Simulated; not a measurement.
# Ba2MnTeO5S, PBE: a self-consistent calculation at fixed positions

Program: an electronic-structure code (development build), plane waves with its own PAW datasets. The cell is a crystal's, with a point defect. It was generated, and needn't be a real material.

## Input

Lengths are in Å, energies in eV and positions fractional. Keys for the starting density, mixing and convergence are left out.

```yaml
crystal:
  lattice:
    - [-0.060143, 4.252003, 4.199194]
    - [3.98358, 0.089689, 4.049363]
    - [4.07787, 4.196461, -0.004601]
  atoms:
    - { symbol: Ba, position: [0.213308, 0.30738, 0.228051] }
    - { symbol: Ba, position: [0.710718, 0.737365, 0.748445] }
    - { symbol: Mn, position: [0.992888, 0.000127, 0.978271] }
    - { symbol: Te, position: [0.524652, 0.466939, 0.511322] }
    - { symbol: O, position: [0.749439, 0.260354, 0.261504] }
    - { symbol: S, position: [0.250588, 0.731111, 0.279053] }
    - { symbol: O, position: [0.251437, 0.739498, 0.714989] }
    - { symbol: O, position: [0.719736, 0.226689, 0.718616] }
    - { symbol: O, position: [0.272511, 0.215408, 0.72936] }
    - { symbol: O, position: [0.743469, 0.777498, 0.210302] }
kpoints:
  mp_grid: { grid: [4, 4, 4], shift: [0.5, 0.0, 0.5] }
magnetization:
  spin_polarized: false
scf:
  occupations: { method: fermi_dirac }
  lower_state_search: "off"
hamiltonian:
  pseudopotentials: { kind: paw }
  xc: pbe
basis:
  ecutwfc: 420
```

## Result

- Free energy: -26515.7521 eV per cell, -2651.5752 eV per atom (its zero depends on the PAW datasets)
- Energy extrapolated to zero smearing: -26515.5912 eV per cell
- Valence electrons: 87
- k-points at the start of the run: 32
- Spin: not polarised

Electrons near each atom are the smooth valence density's integral over a sphere (radii in Å: Ba 1.40, Mn 1.40, Te 1.40, O 0.95, S 1.32). The spheres may overlap, only waves up to 11 Å⁻¹ are summed, and the values aren't ionic charges.

| Atom | Electrons |
|---|---|
| Ba 1 | 7.49 |
| Ba 2 | 7.46 |
| Mn 3 | 14.63 |
| Te 4 | 15.76 |
| O 5 | 5.77 |
| S 6 | 5.93 |
| O 7 | 5.71 |
| O 8 | 5.92 |
| O 9 | 5.67 |
| O 10 | 5.64 |

Long-wave Fourier components of the smooth valence density, as its integral over the cell times exp(-iG·r), in electrons:

| h k l | d, Å | Re | Im |
|---|---|---|---|
| 1 0 0 | 4.860 | -1.75 | 3.26 |
| 0 0 1 | 4.777 | -1.73 | 3.50 |
| 1 1 1 | 4.764 | -2.62 | 2.91 |
| 0 1 0 | 4.630 | -0.30 | -3.01 |
| 1 0 1 | 4.177 | 24.5 | -2.83 |
| 1 1 0 | 4.122 | 21.7 | 2.54 |
| 0 1 1 | 4.059 | 21.2 | 6.80 |
| 2 1 1 | 2.987 | 19.0 | 0.21 |
| 1 0 -1 | 2.949 | 15.4 | 2.61 |
| 1 1 2 | 2.925 | 19.2 | 3.52 |
| 1 -1 0 | 2.897 | 16.9 | -0.80 |
| 0 1 -1 | 2.884 | 18.0 | 0.01 |
| 1 2 1 | 2.839 | 13.3 | 4.42 |
| 2 0 1 | 2.536 | 3.23 | 3.29 |

This state isn't known to be the ground state.
